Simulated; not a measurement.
# Cd2N2O4H8, r2SCAN: a self-consistent calculation at fixed positions

Program: an electronic-structure code (development build), plane waves with its own PAW datasets. The cell is a known structure type with other elements put in, at an estimated volume. It was generated, and needn't be a real material.

## Input

Lengths are in Å, energies in eV and positions fractional. Keys for the starting density, mixing and convergence are left out.

```yaml
crystal:
  lattice:
    - [6.251705, 0.0, 0.0]
    - [0.0, 6.251705, 0.0]
    - [0.0, 0.0, 3.703867]
  atoms:
    - { symbol: Cd, position: [0.5, 0.0, 0.62877] }
    - { symbol: Cd, position: [0.0, 0.5, 0.37123] }
    - { symbol: "N", position: [0.0, 0.0, 0.0] }
    - { symbol: "N", position: [0.5, 0.5, 0.0] }
    - { symbol: O, position: [0.35438, 0.14562, 0.3938] }
    - { symbol: O, position: [0.14562, 0.64562, 0.6062] }
    - { symbol: O, position: [0.64562, 0.85438, 0.3938] }
    - { symbol: O, position: [0.85438, 0.35438, 0.6062] }
    - { symbol: H, position: [0.130578, 0.035291, 0.147047] }
    - { symbol: H, position: [0.035291, 0.869422, 0.852953] }
    - { symbol: H, position: [0.869422, 0.964709, 0.147047] }
    - { symbol: H, position: [0.964709, 0.130578, 0.852953] }
    - { symbol: H, position: [0.630578, 0.464709, 0.852953] }
    - { symbol: H, position: [0.535291, 0.630578, 0.147047] }
    - { symbol: H, position: [0.369422, 0.535291, 0.852953] }
    - { symbol: H, position: [0.464709, 0.369422, 0.147047] }
kpoints:
  mp_grid: { grid: [3, 3, 5], shift: [0.0, 0.0, 0.0] }
magnetization:
  spin_polarized: false
scf:
  occupations: { method: gaussian, width: 0.0182 }
  lower_state_search: "off"
hamiltonian:
  pseudopotentials: { kind: paw }
  xc: r2scan
basis:
  ecutwfc: 500
```

## Result

- Free energy: -19687.4142 eV per cell, -1230.4634 eV per atom (its zero depends on the PAW datasets)
- Energy extrapolated to zero smearing: -19687.4115 eV per cell
- Valence electrons: 82
- k-points at the start of the run: 9
- Spin: not polarised

Electrons near each atom are the smooth valence density's integral over a sphere (radii in Å: Cd 1.40, N 1.02, O 0.95, H 0.66). The spheres may overlap, only waves up to 11 Å⁻¹ are summed, and the values aren't ionic charges.

| Atom | Electrons |
|---|---|
| Cd 1 | 21.34 |
| Cd 2 | 21.34 |
| N 3 | 5.79 |
| N 4 | 5.79 |
| O 5 | 6.06 |
| O 6 | 6.06 |
| O 7 | 6.06 |
| O 8 | 6.06 |
| H 9 | 0.97 |
| H 10 | 0.97 |
| H 11 | 0.97 |
| H 12 | 0.97 |
| H 13 | 0.97 |
| H 14 | 0.97 |
| H 15 | 0.97 |
| H 16 | 0.97 |

Long-wave Fourier components of the smooth valence density, as its integral over the cell times exp(-iG·r), in electrons:

| h k l | d, Å | Re | Im |
|---|---|---|---|
| 1 1 0 | 4.421 | -28.0 | 0.00 |
| 1 -1 0 | 4.421 | -28.0 | 0.00 |
| 0 0 1 | 3.704 | -25.7 | 0.00 |
| 0 1 1 | 3.187 | 0.00 | 12.4 |
| 0 1 -1 | 3.187 | 0.00 | -12.4 |
| 1 0 1 | 3.187 | 0.00 | -12.4 |
| 1 0 -1 | 3.187 | 0.00 | 12.4 |
| 0 2 0 | 3.126 | 31.6 | 0.00 |
| 2 0 0 | 3.126 | 31.6 | 0.00 |
| 1 1 1 | 2.839 | 31.1 | 7.35 |
| 1 1 -1 | 2.839 | 31.1 | -7.35 |
| 1 -1 1 | 2.839 | 31.1 | -7.35 |
| 1 -1 -1 | 2.839 | 31.1 | 7.35 |
| 1 2 0 | 2.796 | -13.4 | 0.00 |

This state isn't known to be the ground state.
